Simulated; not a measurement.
# Zn16O16, PBEsol +U: a self-consistent calculation at fixed positions

Program: an electronic-structure code (development build), plane waves with its own PAW datasets. The cell is a crystal's, with a point defect. It was generated, and needn't be a real material.

## Input

Lengths are in Å, energies in eV and positions fractional. Keys for the starting density, mixing and convergence are left out.

```yaml
crystal:
  lattice:
    - [6.47635602, 0.0, 0.0]
    - [-3.23817801, 5.60868883, 0.0]
    - [0.0, 0.0, 10.45931496]
  atoms:
    - { symbol: Zn, position: [0.166666667, 0.833333333, 0.0] }
    - { symbol: Zn, position: [0.166666667, 0.833333333, 0.5] }
    - { symbol: Zn, position: [0.185103746, 0.342551873, 0.00334633] }
    - { symbol: Zn, position: [0.166666667, 0.333333333, 0.5] }
    - { symbol: Zn, position: [0.657448127, 0.814896254, 0.00334633] }
    - { symbol: Zn, position: [0.666666667, 0.833333333, 0.5] }
    - { symbol: Zn, position: [0.657448127, 0.342551873, 0.00334633] }
    - { symbol: Zn, position: [0.666666667, 0.333333333, 0.5] }
    - { symbol: Zn, position: [0.333333333, 0.666666667, 0.25] }
    - { symbol: Zn, position: [0.333333333, 0.666666667, 0.75] }
    - { symbol: Zn, position: [0.333333333, 0.166666667, 0.25] }
    - { symbol: Zn, position: [0.333333333, 0.166666667, 0.75] }
    - { symbol: Zn, position: [0.833333333, 0.666666667, 0.25] }
    - { symbol: Zn, position: [0.833333333, 0.666666667, 0.75] }
    - { symbol: Zn, position: [0.833333333, 0.166666667, 0.25] }
    - { symbol: Zn, position: [0.833333333, 0.166666667, 0.739562363] }
    - { symbol: O, position: [0.166666667, 0.833333333, 0.1895] }
    - { symbol: O, position: [0.166666667, 0.833333333, 0.6895] }
    - { symbol: O, position: [0.166666667, 0.333333333, 0.1895] }
    - { symbol: O, position: [0.166666667, 0.333333333, 0.6895] }
    - { symbol: O, position: [0.666666667, 0.833333333, 0.1895] }
    - { symbol: O, position: [0.666666667, 0.833333333, 0.6895] }
    - { symbol: O, position: [0.666666667, 0.333333333, 0.1895] }
    - { symbol: O, position: [0.666666667, 0.333333333, 0.6895] }
    - { symbol: O, position: [0.333333333, 0.666666667, 0.4395] }
    - { symbol: O, position: [0.333333333, 0.666666667, 0.9395] }
    - { symbol: O, position: [0.333333333, 0.166666667, 0.4395] }
    - { symbol: O, position: [0.333333333, 0.166666667, 0.9395] }
    - { symbol: O, position: [0.833333333, 0.666666667, 0.4395] }
    - { symbol: O, position: [0.833333333, 0.666666667, 0.9395] }
    - { symbol: O, position: [0.833333333, 0.166666667, 0.4395] }
    - { symbol: O, position: [0.833333333, 0.166666667, 0.9395], spin: 1.0 }
kpoints:
  mp_grid: { grid: [3, 3, 2], shift: [0.0, 0.0, 0.0] }
magnetization:
  spin_polarized: true
scf:
  occupations: { method: gaussian, width: 0.0101 }
hamiltonian:
  pseudopotentials: { kind: paw }
  xc: pbesol
  hubbard:
    projectors: all-electron-ortho-atomic
    sites: [{ species: O, l: p, u_eff: 6.95 }]
basis:
  ecutwfc: 420
total_charge: 1
```

## Result

- Free energy: -61450.5452 eV per cell, -1920.3295 eV per atom (its zero depends on the PAW datasets)
- Energy extrapolated to zero smearing: -61450.5452 eV per cell
- Valence electrons: 287
- k-points at the start of the run: 6
- Spin: collinear

Electrons near each atom are the smooth valence density's integral over a sphere (radii in Å: Zn 1.40, O 0.95). The spheres may overlap, only waves up to 11 Å⁻¹ are summed, and the values aren't ionic charges. The spin moments are the program's own, from other spheres that don't overlap.

| Atom | Electrons | Spin moment, μB |
|---|---|---|
| Zn 1 | 11.77 | 0.00 |
| Zn 2 | 11.78 | 0.00 |
| Zn 3 | 11.79 | 0.02 |
| Zn 4 | 11.77 | 0.01 |
| Zn 5 | 11.79 | 0.02 |
| Zn 6 | 11.77 | 0.01 |
| Zn 7 | 11.79 | 0.02 |
| Zn 8 | 11.77 | 0.01 |
| Zn 9 | 11.78 | 0.00 |
| Zn 10 | 11.78 | 0.00 |
| Zn 11 | 11.78 | 0.00 |
| Zn 12 | 11.78 | 0.00 |
| Zn 13 | 11.78 | 0.00 |
| Zn 14 | 11.78 | 0.00 |
| Zn 15 | 11.77 | 0.00 |
| Zn 16 | 11.74 | 0.06 |
| O 17 | 5.78 | 0.00 |
| O 18 | 5.78 | 0.00 |
| O 19 | 5.78 | 0.02 |
| O 20 | 5.78 | 0.03 |
| O 21 | 5.78 | 0.02 |
| O 22 | 5.78 | 0.03 |
| O 23 | 5.78 | 0.02 |
| O 24 | 5.78 | 0.03 |
| O 25 | 5.78 | 0.01 |
| O 26 | 5.79 | 0.00 |
| O 27 | 5.78 | 0.01 |
| O 28 | 5.79 | 0.00 |
| O 29 | 5.78 | 0.01 |
| O 30 | 5.79 | 0.00 |
| O 31 | 5.78 | 0.00 |
| O 32 | 5.53 | 0.66 |

Long-wave Fourier components of the smooth valence density, as its integral over the cell times exp(-iG·r), in electrons:

| h k l | d, Å | Re | Im |
|---|---|---|---|
| 0 0 1 | 10.459 | -0.94 | -0.83 |
| 1 0 0 | 5.609 | -2.20 | -1.43 |
| 1 -1 0 | 5.609 | 2.20 | -1.43 |
| 0 1 0 | 5.609 | -2.20 | 1.43 |
| 0 0 2 | 5.230 | -0.05 | -2.73 |
| 1 0 1 | 4.943 | -2.19 | -1.80 |
| 1 0 -1 | 4.943 | -2.74 | -1.98 |
| 1 -1 1 | 4.943 | 2.74 | -1.98 |
| 1 -1 -1 | 4.943 | 2.19 | -1.80 |
| 0 1 1 | 4.943 | -2.74 | 1.98 |
| 0 1 -1 | 4.943 | -2.19 | 1.80 |
| 0 1 2 | 3.825 | -3.33 | 0.67 |
| 0 1 -2 | 3.825 | -0.46 | 1.50 |
| 1 0 2 | 3.825 | -0.46 | -1.50 |

This state isn't known to be the ground state.
